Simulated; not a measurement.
# RbScS2, PBE: a self-consistent calculation at fixed positions

Program: an electronic-structure code (development build), plane waves with its own PAW datasets. The cell is strained, with displaced atoms. It was generated, and needn't be a real material.

## Input

Lengths are in Å, energies in eV and positions fractional. Keys for the starting density, mixing and convergence are left out.

```yaml
crystal:
  lattice:
    - [1.943473, 3.339422, 0.00926]
    - [-1.83305, 3.275669, 0.052722]
    - [-0.122509, -2.134463, 7.52319]
  atoms:
    - { symbol: Rb, position: [0.005423, 0.051998, 0.002626] }
    - { symbol: Sc, position: [0.513722, 0.526179, 0.536998] }
    - { symbol: S, position: [0.269613, 0.191523, 0.689355] }
    - { symbol: S, position: [0.723257, 0.815948, 0.27868] }
kpoints:
  mp_grid: { grid: [6, 6, 3], shift: [0.5, 0.0, 0.0] }
magnetization:
  spin_polarized: false
scf:
  occupations: { method: fermi_dirac, width: 0.0782 }
  lower_state_search: "off"
hamiltonian:
  pseudopotentials: { kind: paw }
  xc: pbe
basis:
  ecutwfc: 420
```

## Result

- Free energy: -7213.0360 eV per cell, -1803.2590 eV per atom (its zero depends on the PAW datasets)
- Energy extrapolated to zero smearing: -7213.0358 eV per cell
- Valence electrons: 32
- k-points at the start of the run: 54
- Spin: not polarised

Electrons near each atom are the smooth valence density's integral over a sphere (radii in Å: Rb 1.40, Sc 1.40, S 1.32). The spheres may overlap, only waves up to 11 Å⁻¹ are summed, and the values aren't ionic charges.

| Atom | Electrons |
|---|---|
| Rb 1 | 7.54 |
| Sc 2 | 9.53 |
| S 3 | 5.52 |
| S 4 | 5.26 |

Long-wave Fourier components of the smooth valence density, as its integral over the cell times exp(-iG·r), in electrons:

| h k l | d, Å | Re | Im |
|---|---|---|---|
| 0 0 1 | 7.541 | -4.78 | 1.69 |
| 0 0 2 | 3.771 | 5.72 | -4.69 |
| 1 0 0 | 3.286 | -2.95 | 0.37 |
| 1 1 -1 | 3.262 | -2.09 | -1.43 |
| 0 1 0 | 3.212 | 0.14 | -0.46 |
| 1 0 -1 | 3.201 | 5.64 | 1.33 |
| 1 1 0 | 3.190 | 4.83 | -3.23 |
| 0 1 -1 | 3.083 | 4.97 | -0.23 |
| 1 0 1 | 2.854 | 14.5 | -1.45 |
| 0 1 1 | 2.842 | 12.9 | -3.24 |
| 1 1 -2 | 2.830 | 14.0 | -0.94 |
| 1 0 -2 | 2.694 | 1.05 | -2.62 |
| 1 1 1 | 2.694 | 0.46 | 1.55 |
| 0 1 -2 | 2.594 | -1.39 | -2.75 |

This state isn't known to be the ground state.
